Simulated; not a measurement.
# Ba2Zn2P2F2, r2SCAN: a self-consistent calculation at fixed positions

Program: an electronic-structure code (development build), plane waves with its own PAW datasets. The cell is a known structure type with other elements put in, at an estimated volume, with no exact symmetry. It was generated, and needn't be a real material.

## Input

Lengths are in Å, energies in eV and positions fractional. Keys for the starting density, mixing and convergence are left out.

```yaml
crystal:
  lattice:
    - [4.29219315, 0.04958576, -0.06999986]
    - [0.04958576, 4.34311426, 0.00543332]
    - [-0.15927947, 0.01236361, 9.75348085]
  atoms:
    - { symbol: Ba, position: [0.25909, 0.269094, 0.331754] }
    - { symbol: Ba, position: [0.785047, 0.736172, 0.674805] }
    - { symbol: Zn, position: [0.298941, 0.761385, 0.006575] }
    - { symbol: Zn, position: [0.776735, 0.209232, 0.002402] }
    - { symbol: P, position: [0.734658, 0.780599, 0.152985] }
    - { symbol: P, position: [0.256739, 0.311176, 0.850465] }
    - { symbol: F, position: [0.249793, 0.76958, 0.522317] }
    - { symbol: F, position: [0.757619, 0.221557, 0.499225] }
kpoints:
  mp_grid: { grid: [4, 4, 2], shift: [0.0, 0.0, 0.5] }
magnetization:
  spin_polarized: false
scf:
  occupations: { method: gaussian, width: 0.0121 }
  lower_state_search: "off"
hamiltonian:
  pseudopotentials: { kind: paw }
  xc: r2scan
basis:
  ecutwfc: 500
```

## Result

- Free energy: -21728.3039 eV per cell, -2716.0380 eV per atom (its zero depends on the PAW datasets)
- Energy extrapolated to zero smearing: -21728.3039 eV per cell
- Valence electrons: 68
- k-points at the start of the run: 16
- Spin: not polarised

Electrons near each atom are the smooth valence density's integral over a sphere (radii in Å: Ba 1.40, Zn 1.40, P 1.39, F 0.96). The spheres may overlap, only waves up to 11 Å⁻¹ are summed, and the values aren't ionic charges.

| Atom | Electrons |
|---|---|
| Ba 1 | 7.29 |
| Ba 2 | 7.33 |
| Zn 3 | 11.22 |
| Zn 4 | 11.15 |
| P 5 | 4.49 |
| P 6 | 4.43 |
| F 7 | 6.72 |
| F 8 | 6.72 |

Long-wave Fourier components of the smooth valence density, as its integral over the cell times exp(-iG·r), in electrons:

| h k l | d, Å | Re | Im |
|---|---|---|---|
| 0 0 1 | 9.750 | 6.29 | 0.42 |
| 0 0 2 | 4.875 | 24.0 | -2.60 |
| 0 1 0 | 4.342 | 3.38 | 0.56 |
| 1 0 0 | 4.290 | -0.56 | 0.21 |
| 1 0 -1 | 3.975 | 1.24 | -1.06 |
| 0 1 1 | 3.971 | -3.66 | -0.72 |
| 0 1 -1 | 3.962 | 6.43 | 1.73 |
| 1 0 1 | 3.880 | -5.52 | 1.90 |
| 1 0 -2 | 3.274 | -9.73 | 0.79 |
| 0 0 3 | 3.250 | 10.1 | 0.46 |
| 0 1 2 | 3.247 | 17.6 | -1.94 |
| 0 1 -2 | 3.237 | -7.33 | 1.25 |
| 1 0 2 | 3.169 | 6.77 | -0.33 |
| 1 1 0 | 3.087 | 16.8 | -0.23 |

This state isn't known to be the ground state.
